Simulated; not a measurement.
# Li2SnTl, r2SCAN: a self-consistent calculation at fixed positions

Program: an electronic-structure code (development build), plane waves with its own PAW datasets. The cell is a known structure type with other elements put in, then strained and with its atoms displaced. It was generated, and needn't be a real material.

## Input

Lengths are in Å, energies in eV and positions fractional. Keys for the starting density, mixing and convergence are left out.

```yaml
crystal:
  lattice:
    - [-0.017688, 3.622886, 3.658173]
    - [3.765123, -0.071992, 3.712478]
    - [3.683579, 3.595646, 0.009552]
  atoms:
    - { symbol: Li, position: [0.251879, 0.234179, 0.291912] }
    - { symbol: Li, position: [0.74679, 0.745516, 0.755749] }
    - { symbol: Sn, position: [0.983843, 0.994516, 0.018784] }
    - { symbol: Tl, position: [0.520977, 0.507126, 0.490919] }
kpoints:
  mp_grid: { grid: [4, 4, 4], shift: [0.0, 0.0, 0.0] }
magnetization:
  spin_polarized: false
scf:
  occupations: { method: cold, width: 0.1279 }
  lower_state_search: "off"
hamiltonian:
  pseudopotentials: { kind: paw }
  xc: r2scan
basis:
  ecutwfc: 500
```

## Result

- Free energy: -17908.2322 eV per cell, -4477.0580 eV per atom (its zero depends on the PAW datasets)
- Energy extrapolated to zero smearing: -17908.2304 eV per cell
- Valence electrons: 33
- k-points at the start of the run: 36
- Spin: not polarised

Electrons near each atom are the smooth valence density's integral over a sphere (radii in Å: Li 1.40, Sn 1.40, Tl 1.40). The spheres may overlap, only waves up to 11 Å⁻¹ are summed, and the values aren't ionic charges.

| Atom | Electrons |
|---|---|
| Li 1 | 2.44 |
| Li 2 | 2.44 |
| Sn 3 | 12.12 |
| Tl 4 | 11.22 |

Long-wave Fourier components of the smooth valence density, as its integral over the cell times exp(-iG·r), in electrons:

| h k l | d, Å | Re | Im |
|---|---|---|---|
| 0 1 0 | 4.336 | 1.33 | 0.79 |
| 1 0 0 | 4.252 | 1.11 | 2.27 |
| 1 1 1 | 4.224 | 1.65 | 1.25 |
| 0 0 1 | 4.211 | 0.59 | -1.66 |
| 0 1 1 | 3.732 | 14.0 | -0.35 |
| 1 1 0 | 3.680 | 13.7 | -0.44 |
| 1 0 1 | 3.644 | 13.8 | -0.19 |
| 1 2 1 | 2.643 | 16.4 | -0.66 |
| 1 -1 0 | 2.643 | 16.4 | -0.24 |
| 0 1 -1 | 2.605 | 16.0 | 1.18 |
| 1 0 -1 | 2.598 | 15.8 | 0.92 |
| 2 1 1 | 2.574 | 15.8 | -0.85 |
| 1 1 2 | 2.573 | 15.8 | -1.81 |
| 0 2 1 | 2.273 | 1.43 | -0.14 |

This state isn't known to be the ground state.
